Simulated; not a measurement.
# Ir3ScSi, a composed functional: a self-consistent calculation at fixed positions

Program: an electronic-structure code (development build), plane waves with its own PAW datasets. The cell is a known structure type with other elements put in, at an estimated volume. It was generated, and needn't be a real material.

## Input

Lengths are in Å, energies in eV and positions fractional. Keys for the starting density, mixing and convergence are left out.

```yaml
crystal:
  lattice:
    - [4.170734, 0.0, 0.0]
    - [0.0, 4.170734, 0.0]
    - [0.0, 0.0, 4.170734]
  atoms:
    - { symbol: Ir, position: [0.0, 0.5, 0.5] }
    - { symbol: Ir, position: [0.5, 0.0, 0.5] }
    - { symbol: Ir, position: [0.5, 0.5, 0.0] }
    - { symbol: Sc, position: [0.0, 0.0, 0.0] }
    - { symbol: Si, position: [0.5, 0.5, 0.5] }
kpoints:
  mp_grid: { grid: [4, 4, 4], shift: [0.5, 0.5, 0.5] }
magnetization:
  spin_polarized: false
scf:
  occupations: { method: cold, width: 0.215 }
  lower_state_search: "off"
hamiltonian:
  pseudopotentials: { kind: paw }
  xc: { exchange: { rpw86: 0.22, rpbe: 0.78 }, correlation: lda }
basis:
  ecutwfc: 420
```

## Result

- Free energy: -38975.8916 eV per cell, -7795.1783 eV per atom (its zero depends on the PAW datasets)
- Energy extrapolated to zero smearing: -38975.8916 eV per cell
- Valence electrons: 66
- k-points at the start of the run: 4
- Spin: not polarised

Electrons near each atom are the smooth valence density's integral over a sphere (radii in Å: Ir 1.40, Sc 1.40, Si 1.40). The spheres may overlap, only waves up to 11 Å⁻¹ are summed, and the values aren't ionic charges.

| Atom | Electrons |
|---|---|
| Ir 1 | 16.57 |
| Ir 2 | 16.57 |
| Ir 3 | 16.57 |
| Sc 4 | 9.57 |
| Si 5 | 7.25 |

Long-wave Fourier components of the smooth valence density, as its integral over the cell times exp(-iG·r), in electrons:

| h k l | d, Å | Re | Im |
|---|---|---|---|
| 0 0 1 | 4.171 | -6.97 | 0.00 |
| 0 1 0 | 4.171 | -6.97 | 0.00 |
| 1 0 0 | 4.171 | -6.97 | 0.00 |
| 0 1 1 | 2.949 | -2.58 | 0.00 |
| 0 1 -1 | 2.949 | -2.58 | 0.00 |
| 1 0 1 | 2.949 | -2.58 | 0.00 |
| 1 0 -1 | 2.949 | -2.58 | 0.00 |
| 1 1 0 | 2.949 | -2.58 | 0.00 |
| 1 -1 0 | 2.949 | -2.58 | 0.00 |
| 1 1 1 | 2.408 | 27.7 | 0.00 |
| 1 1 -1 | 2.408 | 27.7 | 0.00 |
| 1 -1 1 | 2.408 | 27.7 | 0.00 |
| 1 -1 -1 | 2.408 | 27.7 | 0.00 |
| 0 0 2 | 2.085 | 23.0 | 0.00 |

This state isn't known to be the ground state.
